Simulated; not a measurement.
# BiN2I2, r2SCAN: a self-consistent calculation at fixed positions

Program: an electronic-structure code (development build), plane waves with its own PAW datasets. The cell is a known structure type with other elements put in, then strained and with its atoms displaced. It was generated, and needn't be a real material.

## Input

Lengths are in Å, energies in eV and positions fractional. Keys for the starting density, mixing and convergence are left out.

```yaml
crystal:
  lattice:
    - [4.6111, 4.703775, 0.048583]
    - [4.705078, -4.797753, 0.080716]
    - [-0.062456, 0.015522, -4.473914]
  atoms:
    - { symbol: Bi, position: [0.000883, 0.007982, 0.032597] }
    - { symbol: "N", position: [0.274112, 0.750973, 0.957223] }
    - { symbol: "N", position: [0.73895, 0.277264, 0.979927] }
    - { symbol: I, position: [0.246485, 0.233976, 0.556827] }
    - { symbol: I, position: [0.781313, 0.80032, 0.527865] }
kpoints:
  mp_grid: { grid: [3, 3, 4], shift: [0.0, 0.0, 0.5] }
magnetization:
  spin_polarized: false
scf:
  occupations: { method: fermi_dirac, width: 0.1063 }
  lower_state_search: "off"
hamiltonian:
  pseudopotentials: { kind: paw }
  xc: r2scan
basis:
  ecutwfc: 500
```

## Result

- Free energy: -28224.8963 eV per cell, -5644.9793 eV per atom (its zero depends on the PAW datasets)
- Energy extrapolated to zero smearing: -28224.6234 eV per cell
- Valence electrons: 59
- k-points at the start of the run: 18
- Spin: not polarised

Electrons near each atom are the smooth valence density's integral over a sphere (radii in Å: Bi 1.40, N 1.02, I 1.40). The spheres may overlap, only waves up to 11 Å⁻¹ are summed, and the values aren't ionic charges.

| Atom | Electrons |
|---|---|
| Bi 1 | 12.56 |
| N 2 | 4.15 |
| N 3 | 4.15 |
| I 4 | 14.99 |
| I 5 | 15.04 |

Long-wave Fourier components of the smooth valence density, as its integral over the cell times exp(-iG·r), in electrons:

| h k l | d, Å | Re | Im |
|---|---|---|---|
| 0 1 0 | 6.717 | 18.1 | -1.26 |
| 1 0 0 | 6.585 | 14.8 | -0.34 |
| 1 -1 0 | 4.750 | 29.3 | 0.63 |
| 1 1 0 | 4.656 | -5.62 | 3.21 |
| 0 0 1 | 4.473 | -6.72 | 6.33 |
| 0 1 -1 | 3.766 | 2.35 | 0.34 |
| 1 0 -1 | 3.726 | 3.26 | 1.29 |
| 0 1 1 | 3.681 | 5.33 | -1.45 |
| 1 0 1 | 3.674 | 8.41 | -1.81 |
| 0 2 0 | 3.358 | -17.8 | 4.65 |
| 2 0 0 | 3.292 | -19.0 | 4.14 |
| 1 1 -1 | 3.271 | 34.7 | 0.48 |
| 1 -1 1 | 3.267 | -18.9 | 2.13 |
| 1 -1 -1 | 3.246 | -19.0 | -2.98 |

This state isn't known to be the ground state.
